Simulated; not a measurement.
# Ti2As2, PBE +U: a self-consistent calculation at fixed positions

Program: an electronic-structure code (development build), plane waves with its own PAW datasets. The cell is a known structure type with other elements put in, at an estimated volume. It was generated, and needn't be a real material.

## Input

Lengths are in Å, energies in eV and positions fractional. Keys for the starting density, mixing and convergence are left out.

```yaml
crystal:
  lattice:
    - [2.83195106, 2.83195106, 0.0]
    - [-2.83195106, 2.83195106, 0.0]
    - [0.0, 0.0, 5.66390212]
  atoms:
    - { symbol: Ti, position: [0.0, 0.0, 0.0], spin: 1.0 }
    - { symbol: Ti, position: [0.5, 0.5, 0.5], spin: 1.0 }
    - { symbol: As, position: [0.5, 0.0, 0.25] }
    - { symbol: As, position: [0.0, 0.5, 0.75] }
kpoints:
  mp_grid: { grid: [5, 5, 3], shift: [0.0, 0.0, 0.0] }
magnetization:
  spin_polarized: true
scf:
  occupations: { method: gaussian, width: 0.0145 }
hamiltonian:
  pseudopotentials: { kind: paw }
  xc: pbe
  hubbard:
    projectors: all-electron-ortho-atomic
    sites: [{ species: Ti, l: d, u_eff: 4.45 }]
basis:
  ecutwfc: 420
```

## Result

- Free energy: -14705.3868 eV per cell, -3676.3467 eV per atom (its zero depends on the PAW datasets)
- Energy extrapolated to zero smearing: -14705.3868 eV per cell
- Valence electrons: 54
- k-points at the start of the run: 38 (the crystal's symmetry wasn't imposed)
- Spin: collinear
- Total spin moment of the cell: about 2.0 μB

Electrons near each atom are the smooth valence density's integral over a sphere (radii in Å: Ti 1.40, As 1.40). The spheres may overlap, only waves up to 11 Å⁻¹ are summed, and the values aren't ionic charges. The spin moments are the program's own, from other spheres that don't overlap.

| Atom | Electrons | Spin moment, μB |
|---|---|---|
| Ti 1 | 10.92 | 0.99 |
| Ti 2 | 10.93 | 0.96 |
| As 3 | 14.49 | -0.15 |
| As 4 | 14.49 | -0.15 |

Long-wave Fourier components of the smooth valence density, as its integral over the cell times exp(-iG·r), in electrons:

| h k l | d, Å | Re | Im |
|---|---|---|---|
| 0 1 1 | 3.270 | 15.4 | -21.5 |
| 0 1 -1 | 3.270 | 15.4 | 21.5 |
| 1 0 1 | 3.270 | 15.4 | 21.5 |
| 1 0 -1 | 3.270 | 15.4 | -21.5 |
| 0 0 2 | 2.832 | -5.56 | 0.00 |
| 1 1 0 | 2.832 | -5.68 | 0.00 |
| 1 -1 0 | 2.832 | -5.64 | 0.00 |
| 1 1 1 | 2.533 | 0.03 | 0.00 |
| 1 1 -1 | 2.533 | 0.03 | 0.00 |
| 0 1 2 | 2.312 | -0.06 | 0.03 |
| 0 1 -2 | 2.312 | -0.06 | -0.03 |
| 1 0 2 | 2.312 | -0.06 | -0.03 |
| 1 0 -2 | 2.312 | -0.06 | 0.03 |
| 0 2 0 | 2.002 | 24.0 | 0.00 |

This state isn't known to be the ground state.
